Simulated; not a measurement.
# B2La5N6, r2SCAN: a self-consistent calculation at fixed positions

Program: an electronic-structure code (development build), plane waves with its own PAW datasets. The cell is strained, with displaced atoms. It was generated, and needn't be a real material.

## Input

Lengths are in Å, energies in eV and positions fractional. Keys for the starting density, mixing and convergence are left out.

```yaml
crystal:
  lattice:
    - [0.005028, 3.791902, -0.047854]
    - [6.370346, -1.887359, -0.057764]
    - [2.655343, 0.116912, -8.568781]
  atoms:
    - { symbol: B, position: [0.949474, 0.880243, 0.585714] }
    - { symbol: B, position: [0.060448, 0.102878, 0.419351] }
    - { symbol: La, position: [0.367213, 0.748342, 0.378141] }
    - { symbol: La, position: [0.623176, 0.254217, 0.622058] }
    - { symbol: La, position: [0.314451, 0.621215, 0.821044] }
    - { symbol: La, position: [0.703023, 0.382396, 0.18535] }
    - { symbol: "N", position: [0.040485, 0.059247, 0.262729] }
    - { symbol: "N", position: [0.970655, 0.951667, 0.738384] }
    - { symbol: "N", position: [0.34728, 0.691943, 0.072804] }
    - { symbol: "N", position: [0.655458, 0.313279, 0.919148] }
    - { symbol: La, position: [0.001864, 0.00636, 0.997488] }
    - { symbol: "N", position: [0.150997, 0.341411, 0.415091] }
    - { symbol: "N", position: [0.82906, 0.65525, 0.58153] }
kpoints:
  mp_grid: { grid: [5, 3, 2], shift: [0.5, 0.5, 0.0] }
magnetization:
  spin_polarized: false
scf:
  occupations: { method: fermi_dirac }
  lower_state_search: "off"
hamiltonian:
  pseudopotentials: { kind: paw }
  xc: r2scan
basis:
  ecutwfc: 500
```

## Result

- Free energy: -33964.7993 eV per cell, -2612.6769 eV per atom (its zero depends on the PAW datasets)
- Energy extrapolated to zero smearing: -33964.7805 eV per cell
- Valence electrons: 91
- k-points at the start of the run: 16
- Spin: not polarised

Electrons near each atom are the smooth valence density's integral over a sphere (radii in Å: B 1.15, La 1.40, N 1.02). The spheres may overlap, only waves up to 11 Å⁻¹ are summed, and the values aren't ionic charges.

| Atom | Electrons |
|---|---|
| B 1 | 3.91 |
| B 2 | 3.86 |
| La 3 | 8.25 |
| La 4 | 8.26 |
| La 5 | 8.25 |
| La 6 | 8.22 |
| N 7 | 5.00 |
| N 8 | 4.96 |
| N 9 | 4.75 |
| N 10 | 4.74 |
| La 11 | 8.26 |
| N 12 | 5.02 |
| N 13 | 5.09 |

Long-wave Fourier components of the smooth valence density, as the integral over the cell of the density times exp(-iG·r), in electrons:

| h k l | d, Å | Re | Im |
|---|---|---|---|
| 0 0 1 | 8.532 | -1.47 | 0.22 |
| 0 1 0 | 6.063 | -0.19 | -0.30 |
| 0 1 1 | 5.870 | -2.37 | 0.17 |
| 0 1 -1 | 4.350 | 3.70 | -0.14 |
| 0 0 2 | 4.266 | 1.46 | 0.89 |
| 0 1 2 | 4.141 | -1.93 | 0.76 |
| 1 -1 0 | 3.624 | 3.66 | -0.10 |
| 1 0 0 | 3.613 | 5.01 | -0.17 |
| 1 0 1 | 3.475 | -7.31 | -0.91 |
| 1 -1 -1 | 3.419 | -6.10 | 0.00 |
| 1 -1 1 | 3.257 | 3.04 | 1.36 |
| 1 0 -1 | 3.196 | 2.61 | 0.49 |
| 0 2 1 | 3.183 | 10.7 | -0.34 |
| 0 1 -2 | 3.072 | -0.62 | 0.60 |

This state isn't known to be the ground state.
